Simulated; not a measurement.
# CH4, PBE: a self-consistent calculation at fixed positions

Program: an electronic-structure code (development build), plane waves with its own PAW datasets. The system is an isolated atom, molecule or cluster in a periodic box.

## Input

Lengths are in Å, energies in eV and positions fractional. Keys for the starting density, mixing and convergence are left out.

```yaml
crystal:
  lattice:
    - [9.237065, 0.0, 0.0]
    - [0.0, 9.284793, 0.0]
    - [0.0, 0.0, 9.373909]
  atoms:
    - { symbol: C, position: [0.479725241, 0.497777063, 0.501474915] }
    - { symbol: H, position: [0.421174311, 0.552381539, 0.592589152] }
    - { symbol: H, position: [0.413446517, 0.411321219, 0.458506844] }
    - { symbol: H, position: [0.464808904, 0.588678781, 0.407410848] }
    - { symbol: H, position: [0.586553483, 0.473547264, 0.509642802] }
kpoints:
  mp_grid: { grid: [1, 1, 1], shift: [0.0, 0.0, 0.0] }
magnetization:
  spin_polarized: false
scf:
  occupations: { method: fermi_dirac }
  lower_state_search: "off"
hamiltonian:
  pseudopotentials: { kind: paw }
  xc: pbe
basis:
  ecutwfc: 420
```

## Result

- Free energy: -315.2529 eV per cell, -63.0506 eV per atom (its zero depends on the PAW datasets)
- Energy extrapolated to zero smearing: -315.2529 eV per cell
- Valence electrons: 8
- k-points at the start of the run: 1
- Spin: not polarised

Electrons near each atom are the smooth valence density's integral over a sphere (radii in Å: C 1.06, H 0.66). The spheres may overlap, only waves up to 11 Å⁻¹ are summed, and the values aren't ionic charges.

| Atom | Electrons |
|---|---|
| C 1 | 4.51 |
| H 2 | 0.82 |
| H 3 | 0.88 |
| H 4 | 0.73 |
| H 5 | 0.97 |

Long-wave Fourier components of the smooth valence density, as its integral over the cell times exp(-iG·r), in electrons:

| h k l | d, Å | Re | Im |
|---|---|---|---|
| 0 0 1 | 9.374 | -7.26 | -0.15 |
| 0 1 0 | 9.285 | -7.25 | 0.10 |
| 1 0 0 | 9.237 | -7.18 | -1.13 |
| 0 1 1 | 6.597 | 6.61 | 0.07 |
| 0 1 -1 | 6.597 | 6.59 | -0.06 |
| 1 0 1 | 6.579 | 6.50 | 1.13 |
| 1 0 -1 | 6.579 | 6.54 | 0.81 |
| 1 1 0 | 6.548 | 6.57 | 0.84 |
| 1 -1 0 | 6.548 | 6.46 | 1.10 |
| 1 1 1 | 5.368 | -5.99 | -0.81 |
| 1 1 -1 | 5.368 | -5.94 | -0.78 |
| 1 -1 1 | 5.368 | -5.89 | -1.02 |
| 1 -1 -1 | 5.368 | -5.94 | -0.71 |
| 0 0 2 | 4.687 | 5.46 | 0.24 |

This state isn't known to be the ground state.
